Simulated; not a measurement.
# Sb2Be2Bi2, PBE: a self-consistent calculation at fixed positions

Program: an electronic-structure code (development build), plane waves with its own PAW datasets. The cell is a known structure type with other elements put in, then strained and with its atoms displaced. It was generated, and needn't be a real material.

## Input

Lengths are in Å, energies in eV and positions fractional. Keys for the starting density, mixing and convergence are left out.

```yaml
crystal:
  lattice:
    - [4.33919, 0.030313, 0.025893]
    - [-2.143343, 3.882964, -0.00654]
    - [0.058234, 0.016637, 9.609631]
  atoms:
    - { symbol: Sb, position: [0.36751, 0.684392, 0.257835] }
    - { symbol: Sb, position: [0.683978, 0.324885, 0.760775] }
    - { symbol: Be, position: [0.323444, 0.658588, 0.753826] }
    - { symbol: Be, position: [0.670971, 0.335682, 0.243763] }
    - { symbol: Bi, position: [0.992306, 0.99065, 0.987474] }
    - { symbol: Bi, position: [0.004522, 0.999495, 0.501418] }
kpoints:
  mp_grid: { grid: [5, 5, 2], shift: [0.0, 0.0, 0.5] }
magnetization:
  spin_polarized: false
scf:
  occupations: { method: fermi_dirac }
  lower_state_search: "off"
hamiltonian:
  pseudopotentials: { kind: paw }
  xc: pbe
basis:
  ecutwfc: 420
```

## Result

- Free energy: -37944.7276 eV per cell, -6324.1213 eV per atom (its zero depends on the PAW datasets)
- Energy extrapolated to zero smearing: -37944.6525 eV per cell
- Valence electrons: 64
- k-points at the start of the run: 25
- Spin: not polarised

Electrons near each atom are the smooth valence density's integral over a sphere (radii in Å: Sb 1.40, Be 1.31, Bi 1.40). The spheres may overlap, only waves up to 11 Å⁻¹ are summed, and the values aren't ionic charges.

| Atom | Electrons |
|---|---|
| Sb 1 | 13.08 |
| Sb 2 | 13.09 |
| Be 3 | 1.54 |
| Be 4 | 1.52 |
| Bi 5 | 12.67 |
| Bi 6 | 12.65 |

Long-wave Fourier components of the smooth valence density, as its integral over the cell times exp(-iG·r), in electrons:

| h k l | d, Å | Re | Im |
|---|---|---|---|
| 0 0 1 | 9.609 | 0.33 | 1.20 |
| 0 0 2 | 4.804 | -3.44 | 4.29 |
| 0 1 0 | 3.898 | 9.75 | 0.88 |
| 1 0 0 | 3.813 | 7.41 | 2.03 |
| 1 -1 0 | 3.769 | 7.64 | 1.06 |
| 0 1 1 | 3.616 | 16.8 | -0.31 |
| 0 1 -1 | 3.608 | -17.1 | -0.83 |
| 1 0 1 | 3.559 | -15.3 | 5.28 |
| 1 0 -1 | 3.530 | 15.3 | -1.85 |
| 1 -1 1 | 3.519 | 15.3 | -2.24 |
| 1 -1 -1 | 3.498 | -15.8 | 0.66 |
| 0 0 3 | 3.203 | -0.85 | 2.28 |
| 0 1 2 | 3.032 | 24.0 | 0.44 |
| 0 1 -2 | 3.022 | 23.6 | 0.03 |

This state isn't known to be the ground state.
